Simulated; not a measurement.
# HoTe2, r2SCAN: a self-consistent calculation at fixed positions

Program: an electronic-structure code (development build), plane waves with its own PAW datasets. The cell is a crystal's, with a point defect. It was generated, and needn't be a real material.

## Input

Lengths are in Å, energies in eV and positions fractional. Keys for the starting density, mixing and convergence are left out.

```yaml
crystal:
  lattice:
    - [-2.97921, 5.945573, 2.963869]
    - [2.978539, -0.004061, 2.971319]
    - [2.969826, 2.965768, 0.004653]
  atoms:
    - { symbol: Ho, position: [0.99703, 0.000236, 0.014773] }
    - { symbol: Te, position: [0.23683, 0.705597, 0.557416] }
    - { symbol: Te, position: [0.768801, 0.308017, 0.460064] }
kpoints:
  mp_grid: { grid: [3, 5, 5], shift: [0.0, 0.0, 0.5] }
magnetization:
  spin_polarized: false
scf:
  occupations: { method: fermi_dirac }
  lower_state_search: standard
hamiltonian:
  pseudopotentials: { kind: paw }
  xc: r2scan
basis:
  ecutwfc: 500
```

## Result

- Free energy: -25320.3407 eV per cell, -8440.1136 eV per atom (its zero depends on the PAW datasets)
- Energy extrapolated to zero smearing: -25320.1916 eV per cell
- Valence electrons: 53
- k-points at the start of the run: 38
- Spin: not polarised

Electrons near each atom are the smooth valence density's integral over a sphere (radii in Å: Ho 1.40, Te 1.40). The spheres may overlap, only waves up to 11 Å⁻¹ are summed, and the values aren't ionic charges.

| Atom | Electrons |
|---|---|
| Ho 1 | 19.04 |
| Te 2 | 14.17 |
| Te 3 | 14.21 |

Long-wave Fourier components of the smooth valence density, as the integral over the cell of the density times exp(-iG·r), in electrons:

| h k l | d, Å | Re | Im |
|---|---|---|---|
| 1 0 0 | 6.862 | 21.7 | 0.30 |
| 0 1 1 | 3.586 | 15.3 | -1.44 |
| 0 1 0 | 3.583 | 8.10 | 0.27 |
| 1 0 1 | 3.578 | 19.4 | -1.44 |
| 1 -1 0 | 3.437 | -5.78 | -0.22 |
| 2 0 0 | 3.431 | -5.78 | 1.28 |
| 1 1 1 | 3.430 | -6.02 | 1.29 |
| 0 0 1 | 3.423 | -5.30 | -0.27 |
| 1 -1 -1 | 2.974 | 31.9 | 3.00 |
| 2 0 1 | 2.970 | 31.9 | -2.42 |
| 1 1 0 | 2.967 | 30.3 | -0.80 |
| 2 -1 0 | 2.732 | 14.6 | 0.50 |
| 2 1 1 | 2.725 | 8.81 | -0.21 |
| 1 0 -1 | 2.721 | 5.62 | 1.15 |

This state isn't known to be the ground state. Spin polarisation was switched off, and a magnetic state may lie much lower.
